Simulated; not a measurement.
# ZrK2B2N6, PBE +U: a self-consistent calculation at fixed positions

Program: an electronic-structure code (development build), plane waves with its own PAW datasets. The cell is a known structure type with other elements put in, then strained and with its atoms displaced. It was generated, and needn't be a real material.

## Input

Lengths are in Å, energies in eV and positions fractional. Keys for the starting density, mixing and convergence are left out.

```yaml
crystal:
  lattice:
    - [2.701815, 4.574985, -0.007921]
    - [-2.55029, 4.487502, -0.001449]
    - [-0.057661, -3.026808, 5.879265]
  atoms:
    - { symbol: Zr, position: [0.983303, 0.023642, 0.98511] }
    - { symbol: K, position: [0.215047, 0.190075, 0.625705] }
    - { symbol: K, position: [0.799782, 0.785865, 0.385757] }
    - { symbol: B, position: [0.401274, 0.398105, 0.201777] }
    - { symbol: B, position: [0.594526, 0.618725, 0.777442] }
    - { symbol: "N", position: [0.289787, 0.238764, 0.212604] }
    - { symbol: "N", position: [0.702951, 0.273088, 0.184612] }
    - { symbol: "N", position: [0.25701, 0.703547, 0.222315] }
    - { symbol: "N", position: [0.297939, 0.765204, 0.785362] }
    - { symbol: "N", position: [0.772234, 0.74258, 0.789784] }
    - { symbol: "N", position: [0.736181, 0.308229, 0.802291] }
kpoints:
  mp_grid: { grid: [4, 4, 3], shift: [0.0, 0.0, 0.0] }
magnetization:
  spin_polarized: false
scf:
  occupations: { method: fermi_dirac }
  lower_state_search: "off"
hamiltonian:
  pseudopotentials: { kind: paw }
  xc: pbe
  hubbard:
    projectors: all-electron-ortho-atomic
    sites: [{ species: Zr, l: d, u_eff: 6.35 }]
basis:
  ecutwfc: 420
```

## Result

- Free energy: -9867.4142 eV per cell, -897.0377 eV per atom (its zero depends on the PAW datasets)
- Energy extrapolated to zero smearing: -9867.2898 eV per cell
- Valence electrons: 66
- k-points at the start of the run: 26
- Spin: not polarised

Electrons near each atom are the smooth valence density's integral over a sphere (radii in Å: Zr 1.40, K 1.40, B 1.15, N 1.02). The spheres may overlap, only waves up to 11 Å⁻¹ are summed, and the values aren't ionic charges.

| Atom | Electrons |
|---|---|
| Zr 1 | 10.88 |
| K 2 | 7.93 |
| K 3 | 7.92 |
| B 4 | 5.52 |
| B 5 | 5.07 |
| N 6 | 5.11 |
| N 7 | 4.98 |
| N 8 | 4.94 |
| N 9 | 4.99 |
| N 10 | 5.11 |
| N 11 | 5.06 |

Eigenvalues of the Hubbard occupation matrices (for one spin):

- Zr 1 4d: 0.15 0.18 0.18 0.33 0.34

Long-wave Fourier components of the smooth valence density, as its integral over the cell times exp(-iG·r), in electrons:

| h k l | d, Å | Re | Im |
|---|---|---|---|
| 0 0 1 | 5.876 | 7.07 | 1.44 |
| 1 0 0 | 4.456 | 4.92 | 0.75 |
| 1 1 -1 | 4.389 | 5.88 | -0.33 |
| 0 1 0 | 4.341 | 6.12 | -0.62 |
| 1 0 -1 | 4.090 | 5.74 | 0.24 |
| 1 1 0 | 4.025 | 5.70 | -0.64 |
| 0 1 -1 | 3.990 | 5.63 | -4.71 |
| 1 0 1 | 3.180 | 0.78 | 3.10 |
| 1 1 -2 | 3.162 | 2.15 | -0.27 |
| 0 1 1 | 3.143 | 0.63 | -1.05 |
| 0 0 2 | 2.938 | -13.2 | 0.75 |
| 1 0 -2 | 2.805 | 21.6 | -0.06 |
| 1 1 1 | 2.780 | 22.3 | 0.07 |
| 0 1 -2 | 2.769 | 21.8 | -1.93 |

This state isn't known to be the ground state.
